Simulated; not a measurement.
# RuTi, PBE: a self-consistent calculation at fixed positions

Program: an electronic-structure code (development build), plane waves with its own PAW datasets. The cell is strained, with displaced atoms. It was generated, and needn't be a real material.

## Input

Lengths are in Å, energies in eV and positions fractional. Keys for the starting density, mixing and convergence are left out.

```yaml
crystal:
  lattice:
    - [3.114954, -0.002602, 0.00457]
    - [-0.002602, 3.111176, 0.001582]
    - [0.00457, 0.001582, 3.117469]
  atoms:
    - { symbol: Ru, position: [0.998782, 0.996435, 0.993838] }
    - { symbol: Ti, position: [0.508958, 0.48521, 0.501268] }
kpoints:
  mp_grid: { grid: [6, 6, 6], shift: [0.0, 0.5, 0.0] }
magnetization:
  spin_polarized: false
scf:
  occupations: { method: fermi_dirac, width: 0.1231 }
  lower_state_search: "off"
hamiltonian:
  pseudopotentials: { kind: paw }
  xc: pbe
basis:
  ecutwfc: 420
```

## Result

- Free energy: -8379.8401 eV per cell, -4189.9201 eV per atom (its zero depends on the PAW datasets)
- Energy extrapolated to zero smearing: -8379.8237 eV per cell
- Valence electrons: 28
- k-points at the start of the run: 108
- Spin: not polarised

Electrons near each atom are the smooth valence density's integral over a sphere (radii in Å: Ru 1.40, Ti 1.40). The spheres may overlap, only waves up to 11 Å⁻¹ are summed, and the values aren't ionic charges.

| Atom | Electrons |
|---|---|
| Ru 1 | 15.24 |
| Ti 2 | 11.11 |

Long-wave Fourier components of the smooth valence density, as its integral over the cell times exp(-iG·r), in electrons:

| h k l | d, Å | Re | Im |
|---|---|---|---|
| 0 0 1 | 3.118 | 2.49 | 0.45 |
| 1 0 0 | 3.115 | 2.51 | 0.51 |
| 0 1 0 | 3.111 | 2.51 | -0.48 |
| 1 0 1 | 2.207 | 12.0 | -0.03 |
| 0 1 1 | 2.203 | 12.0 | 0.86 |
| 1 -1 0 | 2.203 | 12.0 | -0.90 |
| 0 1 -1 | 2.201 | 12.0 | 0.43 |
| 1 0 -1 | 2.200 | 12.0 | -0.47 |
| 1 1 0 | 2.199 | 12.0 | 0.40 |
| 1 -1 1 | 1.800 | 0.63 | 0.76 |
| 1 1 1 | 1.800 | 0.57 | 0.20 |
| 1 -1 -1 | 1.798 | 0.61 | 0.33 |
| 1 1 -1 | 1.795 | 0.57 | -0.22 |
| 0 0 2 | 1.559 | 6.59 | 0.21 |

This state isn't known to be the ground state.
